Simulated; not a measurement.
# Se4Mg2Tl2, a composed functional: a self-consistent calculation at fixed positions

Program: an electronic-structure code (development build), plane waves with its own PAW datasets. The cell is a known structure type with other elements put in, at an estimated volume. It was generated, and needn't be a real material.

## Input

Lengths are in Å, energies in eV and positions fractional. Keys for the starting density, mixing and convergence are left out.

```yaml
crystal:
  lattice:
    - [-3.872674, 3.872674, 3.296119]
    - [3.872674, -3.872674, 3.296119]
    - [3.872674, 3.872674, -3.296119]
  atoms:
    - { symbol: Se, position: [0.6731, 0.1731, 0.8462] }
    - { symbol: Se, position: [0.1731, 0.3269, 0.5] }
    - { symbol: Se, position: [0.3269, 0.8269, 0.1538] }
    - { symbol: Se, position: [0.8269, 0.6731, 0.5] }
    - { symbol: Mg, position: [0.25, 0.25, 0.0] }
    - { symbol: Mg, position: [0.75, 0.75, 0.0] }
    - { symbol: Tl, position: [0.75, 0.25, 0.5] }
    - { symbol: Tl, position: [0.25, 0.75, 0.5] }
kpoints:
  mp_grid: { grid: [4, 4, 4], shift: [0.0, 0.0, 0.0] }
magnetization:
  spin_polarized: false
scf:
  occupations: { method: fermi_dirac, width: 0.0675 }
  lower_state_search: "off"
hamiltonian:
  pseudopotentials: { kind: paw }
  xc:
    exchange: { pbe: { weight: 1.0, kappa: 0.617, mu: 0.1081 } }
    correlation: lyp
total_charge: 2
basis:
  ecutwfc: 420
```

## Result

- Free energy: -47936.3641 eV per cell, -5992.0455 eV per atom (its zero depends on the PAW datasets)
- Energy extrapolated to zero smearing: -47936.3613 eV per cell
- Valence electrons: 108
- k-points at the start of the run: 13
- Spin: not polarised

Electrons near each atom are the smooth valence density's integral over a sphere (radii in Å: Se 1.40, Mg 1.40, Tl 1.40). The spheres may overlap, only waves up to 11 Å⁻¹ are summed, and the values aren't ionic charges.

| Atom | Electrons |
|---|---|
| Se 1 | 14.96 |
| Se 2 | 14.96 |
| Se 3 | 14.96 |
| Se 4 | 14.96 |
| Mg 5 | 8.41 |
| Mg 6 | 8.41 |
| Tl 7 | 11.50 |
| Tl 8 | 11.50 |

Long-wave Fourier components of the smooth valence density, as its integral over the cell times exp(-iG·r), in electrons:

| h k l | d, Å | Re | Im |
|---|---|---|---|
| 1 -1 0 | 5.477 | -15.9 | 0.00 |
| 0 0 1 | 5.477 | -15.9 | 0.00 |
| 1 -1 1 | 3.873 | 4.13 | 0.00 |
| 1 -1 -1 | 3.873 | 4.13 | 0.00 |
| 1 1 -1 | 3.296 | 16.7 | 0.00 |
| 0 1 1 | 3.066 | 32.1 | 0.00 |
| 0 1 -2 | 3.066 | -32.1 | 0.00 |
| 1 0 -2 | 3.066 | 32.1 | 0.00 |
| 1 -2 0 | 3.066 | -32.1 | 0.00 |
| 1 -2 1 | 3.066 | 32.1 | 0.00 |
| 2 -1 0 | 3.066 | 32.1 | 0.00 |
| 2 -1 -1 | 3.066 | -32.1 | 0.00 |
| 1 0 1 | 3.066 | -32.1 | 0.00 |
| 0 2 -1 | 2.824 | -9.71 | 0.00 |

This state isn't known to be the ground state.
